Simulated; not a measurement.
# Cd3Sr, HSE06: a self-consistent calculation at fixed positions

Program: an electronic-structure code (development build), plane waves with its own PAW datasets. The cell is a known structure type with other elements put in, then strained and with its atoms displaced. It was generated, and needn't be a real material.

## Input

Lengths are in Å, energies in eV and positions fractional. Keys for the starting density, mixing and convergence are left out.

```yaml
crystal:
  lattice:
    - [4.726403, -0.001811, 0.001443]
    - [-0.001811, 4.729944, -0.004969]
    - [0.001407, -0.004848, 4.619735]
  atoms:
    - { symbol: Cd, position: [0.047948, 0.480264, 0.603524] }
    - { symbol: Cd, position: [0.481725, 0.089664, 0.492613] }
    - { symbol: Cd, position: [0.506564, 0.488491, 0.929595] }
    - { symbol: Sr, position: [0.955452, 0.058906, 0.979844] }
kpoints:
  mp_grid: { grid: [2, 2, 2], shift: [0, 0, 0] }
magnetization:
  spin_polarized: false
scf:
  occupations: { method: fermi_dirac, width: 0.137 }
hamiltonian:
  pseudopotentials: { kind: paw }
  xc: hse06
basis:
  ecutwfc: 420
```

## Result

The hybrid ran on the mesh above. Its free energy and density were then corrected to a 4×4×4 mesh, by adding the change that a PBE run showed between the two meshes.

- Free energy: -28320.3919 eV per cell, -7080.0980 eV per atom (its zero depends on the PAW datasets)
- Valence electrons: 70
- k-points at the start of the run: 8
- Spin: not polarised

Electrons near each atom are the smooth valence density's integral over a sphere (radii in Å: Cd 1.40, Sr 1.40). The spheres may overlap, only waves up to 11 Å⁻¹ are summed, and the values aren't ionic charges.

| Atom | Electrons |
|---|---|
| Cd 1 | 18.88 |
| Cd 2 | 18.78 |
| Cd 3 | 18.85 |
| Sr 4 | 8.16 |

Long-wave Fourier components of the smooth valence density, as its integral over the cell times exp(-iG·r), in electrons:

| h k l | d, Å | Re | Im |
|---|---|---|---|
| 0 1 0 | 4.730 | -12.8 | -14.8 |
| 1 0 0 | 4.726 | -10.8 | -4.26 |
| 0 0 1 | 4.620 | -8.07 | 17.3 |
| 1 -1 0 | 3.345 | -5.87 | -1.60 |
| 1 1 0 | 3.342 | -7.62 | 8.73 |
| 0 1 -1 | 3.308 | -10.4 | 20.9 |
| 1 0 1 | 3.305 | -2.60 | 10.4 |
| 1 0 -1 | 3.303 | -6.77 | 3.46 |
| 0 1 1 | 3.301 | -7.58 | -8.38 |
| 1 -1 1 | 2.712 | 29.9 | 4.06 |
| 1 1 -1 | 2.709 | 37.4 | -6.00 |
| 1 -1 -1 | 2.707 | 36.2 | 5.53 |
| 1 1 1 | 2.706 | 35.0 | -8.22 |
| 0 2 0 | 2.365 | 28.9 | -7.94 |

This state isn't known to be the ground state.
